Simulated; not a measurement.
# Te4K4Na4, PBE: a self-consistent calculation at fixed positions

Program: an electronic-structure code (development build), plane waves with its own PAW datasets. The cell is strained, with displaced atoms. It was generated, and needn't be a real material.

## Input

Lengths are in Å, energies in eV and positions fractional. Keys for the starting density, mixing and convergence are left out.

```yaml
crystal:
  lattice:
    - [8.419855, 0.027416, -0.048537]
    - [0.016519, 5.241733, -0.024287]
    - [-0.052775, -0.043828, 9.458109]
  atoms:
    - { symbol: Te, position: [0.305101, 0.263113, 0.903605] }
    - { symbol: Te, position: [0.208234, 0.738876, 0.385365] }
    - { symbol: Te, position: [0.795037, 0.231912, 0.600988] }
    - { symbol: Te, position: [0.715591, 0.728914, 0.100611] }
    - { symbol: K, position: [0.026438, 0.2561, 0.173539] }
    - { symbol: K, position: [0.489907, 0.748762, 0.682274] }
    - { symbol: K, position: [0.52279, 0.243159, 0.316337] }
    - { symbol: K, position: [0.979094, 0.733854, 0.807195] }
    - { symbol: Na, position: [0.150793, 0.262347, 0.56338] }
    - { symbol: Na, position: [0.355776, 0.740684, 0.071215] }
    - { symbol: Na, position: [0.644309, 0.252932, 0.91817] }
    - { symbol: Na, position: [0.866306, 0.742604, 0.423727] }
kpoints:
  mp_grid: { grid: [2, 4, 2], shift: [0.0, 0.0, 0.5] }
magnetization:
  spin_polarized: false
scf:
  occupations: { method: fermi_dirac }
  lower_state_search: "off"
hamiltonian:
  pseudopotentials: { kind: paw }
  xc: pbe
basis:
  ecutwfc: 420
```

## Result

- Free energy: -40028.4467 eV per cell, -3335.7039 eV per atom (its zero depends on the PAW datasets)
- Energy extrapolated to zero smearing: -40028.4467 eV per cell
- Valence electrons: 136
- k-points at the start of the run: 8
- Spin: not polarised

Electrons near each atom are the smooth valence density's integral over a sphere (radii in Å: Te 1.40, K 1.40, Na 1.40). The spheres may overlap, only waves up to 11 Å⁻¹ are summed, and the values aren't ionic charges.

| Atom | Electrons |
|---|---|
| Te 1 | 14.18 |
| Te 2 | 14.17 |
| Te 3 | 14.17 |
| Te 4 | 14.16 |
| K 5 | 7.83 |
| K 6 | 7.82 |
| K 7 | 7.82 |
| K 8 | 7.82 |
| Na 9 | 8.26 |
| Na 10 | 8.29 |
| Na 11 | 8.30 |
| Na 12 | 8.29 |

Long-wave Fourier components of the smooth valence density, as the integral over the cell of the density times exp(-iG·r), in electrons:

| h k l | d, Å | Re | Im |
|---|---|---|---|
| 0 0 1 | 9.457 | 0.78 | -1.11 |
| 1 0 0 | 8.419 | -0.16 | 0.27 |
| 1 0 -1 | 6.324 | -15.8 | 1.20 |
| 1 0 1 | 6.253 | -20.8 | -2.01 |
| 0 1 0 | 5.242 | -4.62 | -0.05 |
| 0 0 2 | 4.729 | 14.4 | 0.46 |
| 0 1 -1 | 4.603 | -22.4 | -1.14 |
| 0 1 1 | 4.567 | 16.7 | 1.22 |
| 1 1 0 | 4.462 | -0.77 | 3.94 |
| 1 -1 0 | 4.437 | -0.19 | 0.09 |
| 2 0 0 | 4.210 | -22.9 | 2.00 |
| 1 0 -2 | 4.143 | -23.6 | 1.19 |
| 1 0 2 | 4.103 | 23.2 | -2.29 |
| 1 1 -1 | 4.057 | -14.2 | -1.74 |

This state isn't known to be the ground state.
